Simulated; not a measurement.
# Au4Be4Ca2, a composed functional: a self-consistent calculation at fixed positions

Program: an electronic-structure code (development build), plane waves with its own PAW datasets. The cell is a known structure type with other elements put in, at an estimated volume. It was generated, and needn't be a real material.

## Input

Lengths are in Å, energies in eV and positions fractional. Keys for the starting density, mixing and convergence are left out.

```yaml
crystal:
  lattice:
    - [-3.043023, 3.043023, 3.764288]
    - [3.043023, -3.043023, 3.764288]
    - [3.043023, 3.043023, -3.764288]
  atoms:
    - { symbol: Au, position: [0.3312, 0.8312, 0.1624] }
    - { symbol: Au, position: [0.8312, 0.6688, 0.5] }
    - { symbol: Au, position: [0.6688, 0.1688, 0.8376] }
    - { symbol: Au, position: [0.1688, 0.3312, 0.5] }
    - { symbol: Be, position: [0.8794, 0.3794, 0.2588] }
    - { symbol: Be, position: [0.3794, 0.1206, 0.5] }
    - { symbol: Be, position: [0.1206, 0.6206, 0.7412] }
    - { symbol: Be, position: [0.6206, 0.8794, 0.5] }
    - { symbol: Ca, position: [0.25, 0.25, 0.0] }
    - { symbol: Ca, position: [0.75, 0.75, 0.0] }
kpoints:
  mp_grid: { grid: [4, 4, 4], shift: [0.0, 0.0, 0.0] }
magnetization:
  spin_polarized: false
scf:
  occupations: { method: cold, width: 0.0159 }
  lower_state_search: "off"
hamiltonian:
  pseudopotentials: { kind: paw }
  xc: { exchange: { slater: 0.48, pbe: 0.52 }, correlation: lda }
basis:
  ecutwfc: 420
```

## Result

- Free energy: -56209.7133 eV per cell, -5620.9713 eV per atom (its zero depends on the PAW datasets)
- Energy extrapolated to zero smearing: -56209.7133 eV per cell
- Valence electrons: 104
- k-points at the start of the run: 13
- Spin: not polarised

Electrons near each atom are the smooth valence density's integral over a sphere (radii in Å: Au 1.40, Be 1.31, Ca 1.40). The spheres may overlap, only waves up to 11 Å⁻¹ are summed, and the values aren't ionic charges.

| Atom | Electrons |
|---|---|
| Au 1 | 18.77 |
| Au 2 | 18.77 |
| Au 3 | 18.77 |
| Au 4 | 18.77 |
| Be 5 | 6.29 |
| Be 6 | 6.29 |
| Be 7 | 6.29 |
| Be 8 | 6.29 |
| Ca 9 | 8.69 |
| Ca 10 | 8.69 |

Long-wave Fourier components of the smooth valence density, as its integral over the cell times exp(-iG·r), in electrons:

| h k l | d, Å | Re | Im |
|---|---|---|---|
| 0 0 1 | 4.303 | -2.23 | 0.00 |
| 1 -1 0 | 4.303 | -2.23 | 0.00 |
| 1 1 -1 | 3.764 | 46.0 | 0.00 |
| 1 -1 1 | 3.043 | -13.1 | 0.00 |
| 1 -1 -1 | 3.043 | -13.1 | 0.00 |
| 0 2 -1 | 2.833 | -22.5 | 0.00 |
| 1 1 0 | 2.833 | -22.5 | 0.00 |
| 1 1 -2 | 2.833 | -22.5 | 0.00 |
| 2 0 -1 | 2.833 | -22.5 | 0.00 |
| 0 1 1 | 2.560 | 28.4 | 0.00 |
| 0 1 -2 | 2.560 | -28.4 | 0.00 |
| 1 0 1 | 2.560 | -28.4 | 0.00 |
| 1 0 -2 | 2.560 | 28.4 | 0.00 |
| 1 -2 0 | 2.560 | -28.4 | 0.00 |

This state isn't known to be the ground state.
